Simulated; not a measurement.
# Sc5Au4Si6, r2SCAN: a self-consistent calculation at fixed positions

Program: an electronic-structure code (development build), plane waves with its own PAW datasets. The cell is a known structure type with other elements put in, at an estimated volume. It was generated, and needn't be a real material.

## Input

Lengths are in Å, energies in eV and positions fractional. Keys for the starting density, mixing and convergence are left out.

```yaml
crystal:
  lattice:
    - [-2.057532, 4.89447, 6.808424]
    - [4.115064, 0.0, 0.0]
    - [2.057532, 4.89447, -6.808424]
  atoms:
    - { symbol: Sc, position: [0.0, 0.0, 0.0] }
    - { symbol: Sc, position: [0.27248, 0.27248, 0.72752] }
    - { symbol: Sc, position: [0.72752, 0.72752, 0.27248] }
    - { symbol: Sc, position: [0.6719, 0.5, 0.6719] }
    - { symbol: Sc, position: [0.3281, 0.5, 0.3281] }
    - { symbol: Au, position: [0.43572, 0.16844, 0.09884] }
    - { symbol: Au, position: [0.90116, 0.16844, 0.56428] }
    - { symbol: Au, position: [0.56428, 0.83156, 0.90116] }
    - { symbol: Au, position: [0.09884, 0.83156, 0.43572] }
    - { symbol: Si, position: [0.72997, 0.35364, 0.02269] }
    - { symbol: Si, position: [0.97731, 0.35364, 0.27003] }
    - { symbol: Si, position: [0.27003, 0.64636, 0.97731] }
    - { symbol: Si, position: [0.02269, 0.64636, 0.72997] }
    - { symbol: Si, position: [0.41114, 0.91114, 0.58886] }
    - { symbol: Si, position: [0.58886, 0.08886, 0.41114] }
kpoints:
  mp_grid: { grid: [3, 5, 3], shift: [0.0, 0.5, 0.0] }
magnetization:
  spin_polarized: false
scf:
  occupations: { method: fermi_dirac }
  lower_state_search: "off"
hamiltonian:
  pseudopotentials: { kind: paw }
  xc: r2scan
basis:
  ecutwfc: 500
```

## Result

- Free energy: -67201.9644 eV per cell, -4480.1310 eV per atom (its zero depends on the PAW datasets)
- Energy extrapolated to zero smearing: -67201.8603 eV per cell
- Valence electrons: 155
- k-points at the start of the run: 16
- Spin: not polarised

Electrons near each atom are the smooth valence density's integral over a sphere (radii in Å: Sc 1.40, Au 1.40, Si 1.40). The spheres may overlap, only waves up to 11 Å⁻¹ are summed, and the values aren't ionic charges.

| Atom | Electrons |
|---|---|
| Sc 1 | 9.28 |
| Sc 2 | 9.53 |
| Sc 3 | 9.53 |
| Sc 4 | 9.47 |
| Sc 5 | 9.47 |
| Au 6 | 18.07 |
| Au 7 | 18.07 |
| Au 8 | 18.07 |
| Au 9 | 18.07 |
| Si 10 | 3.52 |
| Si 11 | 3.52 |
| Si 12 | 3.52 |
| Si 13 | 3.52 |
| Si 14 | 3.60 |
| Si 15 | 3.60 |

Long-wave Fourier components of the smooth valence density, as its integral over the cell times exp(-iG·r), in electrons:

| h k l | d, Å | Re | Im |
|---|---|---|---|
| 0 0 1 | 7.948 | -5.91 | 0.00 |
| 1 0 0 | 7.948 | -5.91 | 0.00 |
| 1 0 -1 | 6.808 | -25.8 | 0.00 |
| 1 0 1 | 4.894 | -39.7 | 0.00 |
| 1 0 -2 | 4.118 | 8.16 | 0.00 |
| 2 0 -1 | 4.118 | 8.16 | 0.00 |
| 0 0 2 | 3.974 | 14.8 | 0.00 |
| 2 0 0 | 3.974 | 14.8 | 0.00 |
| 0 1 0 | 3.939 | 16.4 | 0.00 |
| 1 -1 -1 | 3.939 | 16.4 | 0.00 |
| 0 1 1 | 3.793 | 14.6 | 0.00 |
| 1 -1 0 | 3.793 | 14.6 | 0.00 |
| 2 0 -2 | 3.404 | 1.66 | 0.00 |
| 0 1 -1 | 3.314 | 2.73 | 0.00 |

This state isn't known to be the ground state.
